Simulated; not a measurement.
# Ba4C2B6, a composed functional: a self-consistent calculation at fixed positions

Program: an electronic-structure code (development build), plane waves with its own PAW datasets. The cell is a known structure type with other elements put in, at an estimated volume. It was generated, and needn't be a real material.

## Input

Lengths are in Å, energies in eV and positions fractional. Keys for the starting density, mixing and convergence are left out.

```yaml
crystal:
  lattice:
    - [5.224885, 3.108963, 0.0]
    - [5.224885, -3.108963, 0.0]
    - [3.246516, 0.0, -7.029645]
  atoms:
    - { symbol: Ba, position: [0.6422, 0.7514, 0.1666] }
    - { symbol: Ba, position: [0.2486, 0.3578, 0.3334] }
    - { symbol: Ba, position: [0.3578, 0.2486, 0.8334] }
    - { symbol: Ba, position: [0.7514, 0.6422, 0.6666] }
    - { symbol: C, position: [0.0665, 0.9335, 0.75] }
    - { symbol: C, position: [0.9335, 0.0665, 0.25] }
    - { symbol: B, position: [0.3213, 0.6787, 0.75] }
    - { symbol: B, position: [0.6787, 0.3213, 0.25] }
    - { symbol: B, position: [0.0832, 0.2094, 0.6867] }
    - { symbol: B, position: [0.7906, 0.9168, 0.8133] }
    - { symbol: B, position: [0.9168, 0.7906, 0.3133] }
    - { symbol: B, position: [0.2094, 0.0832, 0.1867] }
kpoints:
  mp_grid: { grid: [4, 4, 3], shift: [0.0, 0.0, 0.5] }
magnetization:
  spin_polarized: false
scf:
  occupations: { method: fermi_dirac }
  lower_state_search: "off"
hamiltonian:
  pseudopotentials: { kind: paw }
  xc: { exchange: r2scan, correlation: pbe }
basis:
  ecutwfc: 500
```

## Result

- Free energy: -25278.5863 eV per cell, -2106.5489 eV per atom (its zero depends on the PAW datasets)
- Energy extrapolated to zero smearing: -25278.4458 eV per cell
- Valence electrons: 66
- k-points at the start of the run: 17
- Spin: not polarised

Electrons near each atom are the smooth valence density's integral over a sphere (radii in Å: Ba 1.40, C 1.06, B 1.15). The spheres may overlap, only waves up to 11 Å⁻¹ are summed, and the values aren't ionic charges.

| Atom | Electrons |
|---|---|
| Ba 1 | 7.72 |
| Ba 2 | 7.72 |
| Ba 3 | 7.72 |
| Ba 4 | 7.72 |
| C 5 | 4.06 |
| C 6 | 4.06 |
| B 7 | 2.93 |
| B 8 | 2.93 |
| B 9 | 2.96 |
| B 10 | 2.96 |
| B 11 | 2.96 |
| B 12 | 2.96 |

Long-wave Fourier components of the smooth valence density, as its integral over the cell times exp(-iG·r), in electrons:

| h k l | d, Å | Re | Im |
|---|---|---|---|
| 0 1 0 | 5.200 | 0.94 | 0.00 |
| 1 0 0 | 5.200 | 0.94 | 0.00 |
| 1 1 0 | 4.744 | -11.1 | 0.00 |
| 0 1 1 | 4.733 | 2.84 | 0.00 |
| 1 0 1 | 4.733 | -2.84 | 0.00 |
| 0 1 -1 | 3.785 | 6.40 | 0.00 |
| 1 0 -1 | 3.785 | -6.40 | 0.00 |
| 1 1 2 | 3.649 | -15.2 | 0.00 |
| 0 0 2 | 3.515 | -22.3 | 0.00 |
| 0 1 2 | 3.283 | 5.79 | 0.00 |
| 1 0 2 | 3.283 | 5.79 | 0.00 |
| 1 -1 0 | 3.109 | 17.3 | 0.00 |
| 1 2 1 | 3.038 | -11.4 | 0.00 |
| 2 1 1 | 3.038 | 11.4 | 0.00 |

This state isn't known to be the ground state.
